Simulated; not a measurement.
# NiO6Pt, r2SCAN +U with spin-orbit coupling: a self-consistent calculation at fixed positions

Program: an electronic-structure code (development build), plane waves with its own PAW datasets. The cell is a known structure type with other elements put in, then strained and with its atoms displaced. It was generated, and needn't be a real material.

## Input

Lengths are in Å, energies in eV and positions fractional. Keys for the starting density, mixing and convergence are left out.

```yaml
crystal:
  lattice:
    - [4.275889, 0.026281, 0.020319]
    - [-2.115184, 3.890785, -0.069279]
    - [-2.111563, 1.225026, 4.038987]
  atoms:
    - { symbol: Ni, position: [0.518586, 0.517687, 0.511452], spin: 2, spin_axis: [-0.44742, 0.25957, 0.85583] }
    - { symbol: O, position: [0.241995, 0.118235, 0.763191] }
    - { symbol: O, position: [0.865886, 0.365444, 0.753882] }
    - { symbol: O, position: [0.617834, 0.761077, 0.743888] }
    - { symbol: O, position: [0.765637, 0.88319, 0.23439] }
    - { symbol: O, position: [0.13408, 0.638293, 0.237914] }
    - { symbol: O, position: [0.383725, 0.238379, 0.249978] }
    - { symbol: Pt, position: [0.017112, 0.009165, 0.018249] }
kpoints:
  mp_grid: { grid: [5, 5, 5], shift: [0.0, 0.5, 0.5] }
magnetization:
  noncollinear: true
  spin_orbit: true
scf:
  occupations: { method: fermi_dirac }
hamiltonian:
  pseudopotentials: { kind: paw_fr }
  xc: r2scan
  hubbard:
    projectors: all-electron-ortho-atomic
    sites: [{ species: Ni, l: d, u: 6.86, j: 0.88 }]
basis:
  ecutwfc: 500
```

## Result

- Free energy: -21741.3033 eV per cell, -2717.6629 eV per atom (its zero depends on the PAW datasets)
- Energy extrapolated to zero smearing: -21741.2527 eV per cell
- Valence electrons: 72
- k-points at the start of the run: 125
- Spin: spinor wavefunctions
- Total spin moment of the cell: about (-0.2, 0.1, 0.4) μB

Electrons near each atom are the smooth valence density's integral over a sphere (radii in Å: Ni 1.38, O 0.95, Pt 1.40). The spheres may overlap, only waves up to 11 Å⁻¹ are summed, and the values aren't ionic charges. The spin moments are the program's own, under a smooth weight round each atom that overlaps its neighbours', so an atom can show some of a neighbour's spin and they needn't add up to the total.

| Atom | Electrons | Spin moment (x, y, z), μB |
|---|---|---|
| Ni 1 | 20.71 | -0.37, 0.21, 0.71 |
| O 2 | 6.01 | 0.04, -0.03, -0.07 |
| O 3 | 5.99 | -0.03, 0.01, 0.05 |
| O 4 | 5.92 | 0.01, -0.01, -0.02 |
| O 5 | 6.22 | 0.00, 0.00, 0.00 |
| O 6 | 5.99 | -0.02, 0.01, 0.04 |
| O 7 | 6.05 | -0.01, 0.01, 0.02 |
| Pt 8 | 21.70 | 0.04, -0.03, -0.08 |

Eigenvalues of the Hubbard occupation matrices (spin and orbital together):

- Ni 1 3d: 0.25 0.37 0.64 0.88 0.98 0.98 0.98 0.98 0.99 0.99

Long-wave Fourier components of the smooth valence density, as its integral over the cell times exp(-iG·r), in electrons:

| h k l | d, Å | Re | Im |
|---|---|---|---|
| 0 0 1 | 4.067 | -0.91 | -0.31 |
| 0 1 0 | 3.751 | -0.77 | 0.98 |
| 1 0 0 | 3.595 | -2.42 | 0.41 |
| 1 -1 -1 | 3.545 | -1.27 | -0.25 |
| 0 1 1 | 3.242 | 28.6 | -4.49 |
| 1 -1 0 | 3.216 | 27.8 | -0.87 |
| 1 0 -1 | 3.216 | 29.1 | -0.57 |
| 0 1 -1 | 2.440 | 17.3 | 0.17 |
| 1 0 1 | 2.364 | 16.7 | -4.35 |
| 1 -1 -2 | 2.335 | 15.8 | 3.15 |
| 1 1 0 | 2.235 | 9.98 | -3.71 |
| 1 -2 -1 | 2.211 | 9.85 | 2.98 |
| 2 -1 -1 | 2.138 | 6.39 | -0.46 |
| 1 -1 1 | 2.064 | -4.81 | -0.44 |

This state isn't known to be the ground state.
